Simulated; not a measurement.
# Pt5Sn5Hf5Sb2F6, r2SCAN: a self-consistent calculation at fixed positions

Program: an electronic-structure code (development build), plane waves with its own PAW datasets. The cell is a stack of two films. It was generated, and needn't be a real material.

## Input

Lengths are in Å, energies in eV and positions fractional. Keys for the starting density, mixing and convergence are left out.

```yaml
crystal:
  lattice:
    - [4.394827, -0.227929, -0.025683]
    - [-2.155968, 4.135061, 0.022245]
    - [-0.146126, 0.068979, 25.867504]
  atoms:
    - { symbol: Pt, position: [0.113879, 0.289797, 0.098218] }
    - { symbol: Pt, position: [0.796272, 0.667265, 0.238332] }
    - { symbol: Pt, position: [0.404389, 0.985687, 0.382696] }
    - { symbol: Pt, position: [0.063868, 0.33049, 0.517821] }
    - { symbol: Pt, position: [0.718743, 0.647459, 0.653139] }
    - { symbol: Sn, position: [0.701382, 0.598362, 0.033204] }
    - { symbol: Sn, position: [0.434903, 0.976999, 0.172158] }
    - { symbol: Sn, position: [0.081796, 0.30037, 0.308767] }
    - { symbol: Sn, position: [0.776905, 0.675379, 0.446668] }
    - { symbol: Sn, position: [0.478799, 0.004142, 0.586981] }
    - { symbol: Hf, position: [0.450949, 0.018139, 0.071937] }
    - { symbol: Hf, position: [0.166924, 0.311488, 0.206118] }
    - { symbol: Hf, position: [0.726447, 0.55787, 0.346118] }
    - { symbol: Hf, position: [0.426461, 0.025491, 0.482759] }
    - { symbol: Hf, position: [0.1042, 0.311441, 0.624949] }
    - { symbol: Sb, position: [0.091988, 0.614423, 0.72324] }
    - { symbol: Sb, position: [0.678792, 0.005374, 0.879108] }
    - { symbol: F, position: [0.508301, 0.50815, 0.726099] }
    - { symbol: F, position: [0.557392, 0.370357, 0.872411] }
    - { symbol: F, position: [0.966834, 0.283236, 0.781301] }
    - { symbol: F, position: [0.99236, 0.293664, 0.970654] }
    - { symbol: F, position: [0.340148, 0.852369, 0.822895] }
    - { symbol: F, position: [0.351556, 0.855533, 0.935255] }
kpoints:
  mp_grid: { grid: [5, 5, 1], shift: [0.0, 0.0, 0.0] }
magnetization:
  spin_polarized: false
scf:
  occupations: { method: fermi_dirac }
  lower_state_search: "off"
hamiltonian:
  pseudopotentials: { kind: paw }
  xc: r2scan
basis:
  ecutwfc: 500
```

## Result

- Free energy: -189396.3432 eV per cell, -8234.6236 eV per atom (its zero depends on the PAW datasets)
- Energy extrapolated to zero smearing: -189396.1826 eV per cell
- Valence electrons: 362
- k-points at the start of the run: 13
- Spin: not polarised

Electrons near each atom are the smooth valence density's integral over a sphere (radii in Å: Pt 1.40, Sn 1.40, Hf 1.40, Sb 1.40, F 0.96). The spheres may overlap, only waves up to 11 Å⁻¹ are summed, and the values aren't ionic charges.

| Atom | Electrons |
|---|---|
| Pt 1 | 17.17 |
| Pt 2 | 17.10 |
| Pt 3 | 17.17 |
| Pt 4 | 17.08 |
| Pt 5 | 17.36 |
| Sn 6 | 12.28 |
| Sn 7 | 12.60 |
| Sn 8 | 12.56 |
| Sn 9 | 12.56 |
| Sn 10 | 12.55 |
| Hf 11 | 24.32 |
| Hf 12 | 24.28 |
| Hf 13 | 24.31 |
| Hf 14 | 24.28 |
| Hf 15 | 24.27 |
| Sb 16 | 13.13 |
| Sb 17 | 13.19 |
| F 18 | 6.77 |
| F 19 | 6.72 |
| F 20 | 6.69 |
| F 21 | 6.60 |
| F 22 | 6.76 |
| F 23 | 6.75 |

Long-wave Fourier components of the smooth valence density, as its integral over the cell times exp(-iG·r), in electrons:

| h k l | d, Å | Re | Im |
|---|---|---|---|
| 0 0 1 | 25.866 | -33.7 | -36.9 |
| 0 0 2 | 12.933 | 3.53 | -32.1 |
| 0 0 3 | 8.622 | 3.45 | -5.59 |
| 0 0 4 | 6.466 | -21.2 | -1.68 |
| 0 0 5 | 5.173 | -11.3 | -34.3 |
| 0 0 6 | 4.311 | 7.95 | -25.3 |
| 0 1 0 | 4.018 | -4.19 | -30.7 |
| 0 1 1 | 3.973 | 4.71 | -8.40 |
| 0 1 -1 | 3.967 | 23.2 | 1.37 |
| 1 -1 0 | 3.926 | -17.9 | 7.46 |
| 1 -1 -1 | 3.889 | 18.1 | 35.4 |
| 1 -1 1 | 3.875 | -29.7 | -6.12 |
| 0 1 2 | 3.842 | 20.2 | -4.76 |
| 0 1 -2 | 3.832 | 83.4 | -15.1 |

This state isn't known to be the ground state.
